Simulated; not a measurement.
# Ba2P2Ag2, LDA: a self-consistent calculation at fixed positions

Program: an electronic-structure code (development build), plane waves with its own PAW datasets. The cell is strained, with displaced atoms. It was generated, and needn't be a real material.

## Input

Lengths are in Å, energies in eV and positions fractional. Keys for the starting density, mixing and convergence are left out.

```yaml
crystal:
  lattice:
    - [2.279633, 3.949857, 0.001005]
    - [-2.291833, 3.9569, 0.007637]
    - [-0.013023, 0.009797, 8.933375]
  atoms:
    - { symbol: Ba, position: [0.974519, 0.044836, 0.992133] }
    - { symbol: Ba, position: [0.952315, 0.024364, 0.494508] }
    - { symbol: P, position: [0.342198, 0.334594, 0.24325] }
    - { symbol: P, position: [0.67823, 0.621562, 0.729054] }
    - { symbol: Ag, position: [0.294994, 0.385922, 0.746977] }
    - { symbol: Ag, position: [0.653671, 0.673011, 0.251492] }
kpoints:
  mp_grid: { grid: [5, 5, 2], shift: [0.0, 0.0, 0.0] }
magnetization:
  spin_polarized: false
scf:
  occupations: { method: cold, width: 0.0494 }
  lower_state_search: "off"
hamiltonian:
  pseudopotentials: { kind: paw }
  xc: lda
basis:
  ecutwfc: 420
```

## Result

- Free energy: -27931.6496 eV per cell, -4655.2749 eV per atom (its zero depends on the PAW datasets)
- Energy extrapolated to zero smearing: -27931.6496 eV per cell
- Valence electrons: 68
- k-points at the start of the run: 26
- Spin: not polarised

Electrons near each atom are the smooth valence density's integral over a sphere (radii in Å: Ba 1.40, P 1.39, Ag 1.40). The spheres may overlap, only waves up to 11 Å⁻¹ are summed, and the values aren't ionic charges.

| Atom | Electrons |
|---|---|
| Ba 1 | 7.35 |
| Ba 2 | 7.37 |
| P 3 | 4.37 |
| P 4 | 4.45 |
| Ag 5 | 18.16 |
| Ag 6 | 18.11 |

Long-wave Fourier components of the smooth valence density, as the integral over the cell of the density times exp(-iG·r), in electrons:

| h k l | d, Å | Re | Im |
|---|---|---|---|
| 0 0 1 | 8.933 | -0.94 | 0.08 |
| 0 0 2 | 4.467 | -26.0 | -0.45 |
| 0 1 0 | 3.963 | -11.6 | 0.66 |
| 1 1 0 | 3.953 | -5.11 | 0.27 |
| 1 0 0 | 3.952 | -5.46 | 0.50 |
| 0 1 1 | 3.627 | 18.3 | -5.42 |
| 1 1 1 | 3.618 | -20.4 | 0.11 |
| 0 1 -1 | 3.618 | -17.6 | 3.70 |
| 1 0 -1 | 3.616 | -20.5 | -5.37 |
| 1 0 1 | 3.612 | 21.2 | 3.59 |
| 1 1 -1 | 3.612 | 20.9 | -1.95 |
| 0 0 3 | 2.978 | 1.45 | 0.26 |
| 0 1 2 | 2.970 | 23.6 | -2.76 |
| 1 1 2 | 2.964 | 19.3 | 0.75 |

This state isn't known to be the ground state.
